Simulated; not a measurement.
# I2O8Zn2H2, a composed functional: a self-consistent calculation at fixed positions

Program: an electronic-structure code (development build), plane waves with its own PAW datasets. The cell is a crystal's, with a point defect. It was generated, and needn't be a real material.

## Input

Lengths are in Å, energies in eV and positions fractional. Keys for the starting density, mixing and convergence are left out.

```yaml
crystal:
  lattice:
    - [4.750817, -0.00039, 0.000398]
    - [2.375878, -5.710214, -0.000775]
    - [0.001594, -0.001098, -6.430114]
  atoms:
    - { symbol: I, position: [0.757347, 0.400832, 0.64363] }
    - { symbol: O, position: [0.161146, 0.606802, 0.149662] }
    - { symbol: Zn, position: [0.473717, 0.9913, 0.895484] }
    - { symbol: Zn, position: [0.465135, 0.00102, 0.397305] }
    - { symbol: I, position: [0.711294, 0.112935, 0.655884] }
    - { symbol: O, position: [0.79855, 0.8911, 0.146069] }
    - { symbol: O, position: [0.051482, 0.310176, 0.430732] }
    - { symbol: O, position: [0.358409, 0.695852, 0.931553] }
    - { symbol: O, position: [0.563573, 0.327597, 0.427086] }
    - { symbol: O, position: [0.903236, 0.672, 0.924088] }
    - { symbol: O, position: [0.211329, 0.18781, 0.152064] }
    - { symbol: O, position: [0.389256, 0.815585, 0.649601] }
    - { symbol: H, position: [0.039396, 0.338994, 0.136993] }
    - { symbol: H, position: [0.368228, 0.672254, 0.636875] }
kpoints:
  mp_grid: { grid: [4, 3, 3], shift: [0.0, 0.5, 0.0] }
magnetization:
  spin_polarized: false
scf:
  occupations: { method: fermi_dirac, width: 0.0342 }
  lower_state_search: "off"
hamiltonian:
  pseudopotentials: { kind: paw }
  xc:
    exchange: { pbe: { weight: 1.0, kappa: 1.24, mu: 0.1987 } }
    correlation: { pbe: { weight: 1.0, beta: 0.0523 } }
basis:
  ecutwfc: 420
```

## Result

- Free energy: -26176.1936 eV per cell, -1869.7281 eV per atom (its zero depends on the PAW datasets)
- Energy extrapolated to zero smearing: -26176.1803 eV per cell
- Valence electrons: 108
- k-points at the start of the run: 19
- Spin: not polarised

Electrons near each atom are the smooth valence density's integral over a sphere (radii in Å: I 1.40, O 0.95, Zn 1.40, H 0.66). The spheres may overlap, only waves up to 11 Å⁻¹ are summed, and the values aren't ionic charges.

| Atom | Electrons |
|---|---|
| I 1 | 17.01 |
| O 2 | 5.20 |
| Zn 3 | 11.78 |
| Zn 4 | 11.59 |
| I 5 | 16.88 |
| O 6 | 5.38 |
| O 7 | 5.69 |
| O 8 | 5.35 |
| O 9 | 5.90 |
| O 10 | 5.32 |
| O 11 | 5.78 |
| O 12 | 5.89 |
| H 13 | 1.00 |
| H 14 | 1.19 |

Long-wave Fourier components of the smooth valence density, as its integral over the cell times exp(-iG·r), in electrons:

| h k l | d, Å | Re | Im |
|---|---|---|---|
| 0 0 1 | 6.430 | -10.7 | 14.7 |
| 0 1 0 | 5.710 | 14.9 | -10.3 |
| 1 1 0 | 4.387 | -9.38 | -2.33 |
| 1 0 0 | 4.386 | -19.0 | 12.2 |
| 0 1 1 | 4.270 | 1.54 | 24.3 |
| 0 1 -1 | 4.269 | 0.68 | 23.8 |
| 1 1 1 | 3.624 | -4.35 | 22.4 |
| 1 0 1 | 3.623 | -11.2 | -23.9 |
| 1 0 -1 | 3.623 | 26.5 | -4.92 |
| 1 1 -1 | 3.623 | -18.5 | -7.21 |
| 0 0 2 | 3.215 | 3.76 | -7.62 |
| 1 2 0 | 2.971 | -23.5 | 4.97 |
| 1 -1 0 | 2.970 | -32.4 | 0.88 |
| 0 2 0 | 2.855 | 5.06 | 1.07 |

This state isn't known to be the ground state.
